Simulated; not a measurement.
# K2CdSe2O6, PBE with spin-orbit coupling: a self-consistent calculation at fixed positions

Program: an electronic-structure code (development build), plane waves with its own PAW datasets. The cell is strained, with displaced atoms. It was generated, and needn't be a real material.

## Input

Lengths are in Å, energies in eV and positions fractional. Keys for the starting density, mixing and convergence are left out.

```yaml
crystal:
  lattice:
    - [5.871673, -0.006884, 0.010284]
    - [-2.941798, 5.076503, -0.01838]
    - [0.015375, -3.398983, 6.328474]
  atoms:
    - { symbol: K, position: [0.828454, 0.592799, 0.384137] }
    - { symbol: K, position: [0.242151, 0.454732, 0.613907] }
    - { symbol: Cd, position: [0.025457, 0.021663, 0.02223] }
    - { symbol: Se, position: [0.631778, 0.231849, 0.837806] }
    - { symbol: Se, position: [0.347835, 0.787763, 0.126289] }
    - { symbol: O, position: [0.714874, 0.995682, 0.75307] }
    - { symbol: O, position: [0.760261, 0.509342, 0.761769] }
    - { symbol: O, position: [0.272854, 0.001869, 0.786111] }
    - { symbol: O, position: [0.239656, 0.96477, 0.221395] }
    - { symbol: O, position: [0.691304, 0.97612, 0.245557] }
    - { symbol: O, position: [0.288065, 0.570076, 0.253486] }
kpoints:
  mp_grid: { grid: [4, 4, 3], shift: [0.5, 0.0, 0.5] }
magnetization:
  noncollinear: true
  spin_orbit: true
scf:
  occupations: { method: fermi_dirac }
hamiltonian:
  pseudopotentials: { kind: paw_fr }
  xc: pbe
basis:
  ecutwfc: 420
```

## Result

- Free energy: -25670.9398 eV per cell, -2333.7218 eV per atom (its zero depends on the PAW datasets)
- Energy extrapolated to zero smearing: -25670.9398 eV per cell
- Valence electrons: 106
- k-points at the start of the run: 24
- Spin: spinor wavefunctions, with every site's spin moment under 0.01 μB

Electrons near each atom are the smooth valence density's integral over a sphere (radii in Å: K 1.40, Cd 1.40, Se 1.40, O 0.95). The spheres may overlap, only waves up to 11 Å⁻¹ are summed, and the values aren't ionic charges.

| Atom | Electrons |
|---|---|
| K 1 | 7.82 |
| K 2 | 7.83 |
| Cd 3 | 18.61 |
| Se 4 | 17.02 |
| Se 5 | 17.96 |
| O 6 | 5.86 |
| O 7 | 5.68 |
| O 8 | 5.68 |
| O 9 | 6.26 |
| O 10 | 5.68 |
| O 11 | 5.67 |

Long-wave Fourier components of the smooth valence density, as its integral over the cell times exp(-iG·r), in electrons:

| h k l | d, Å | Re | Im |
|---|---|---|---|
| 0 0 1 | 6.320 | 26.7 | -0.66 |
| 0 1 -1 | 4.907 | 3.06 | 2.71 |
| 1 -1 0 | 4.906 | -9.06 | -3.57 |
| 1 0 0 | 4.905 | -1.00 | -4.75 |
| 1 -1 1 | 4.493 | 12.1 | -4.07 |
| 1 0 -1 | 4.475 | 21.8 | -0.79 |
| 0 1 0 | 4.463 | 19.6 | 4.01 |
| 0 1 -2 | 3.473 | -13.8 | 4.36 |
| 1 0 1 | 3.465 | -13.8 | -9.53 |
| 1 -1 -1 | 3.458 | -10.7 | -2.44 |
| 0 0 2 | 3.160 | -17.1 | -3.74 |
| 1 -1 2 | 3.049 | 41.5 | -0.52 |
| 1 0 -2 | 3.037 | 45.9 | -3.80 |
| 0 1 1 | 3.030 | 46.3 | -4.32 |

This state isn't known to be the ground state.
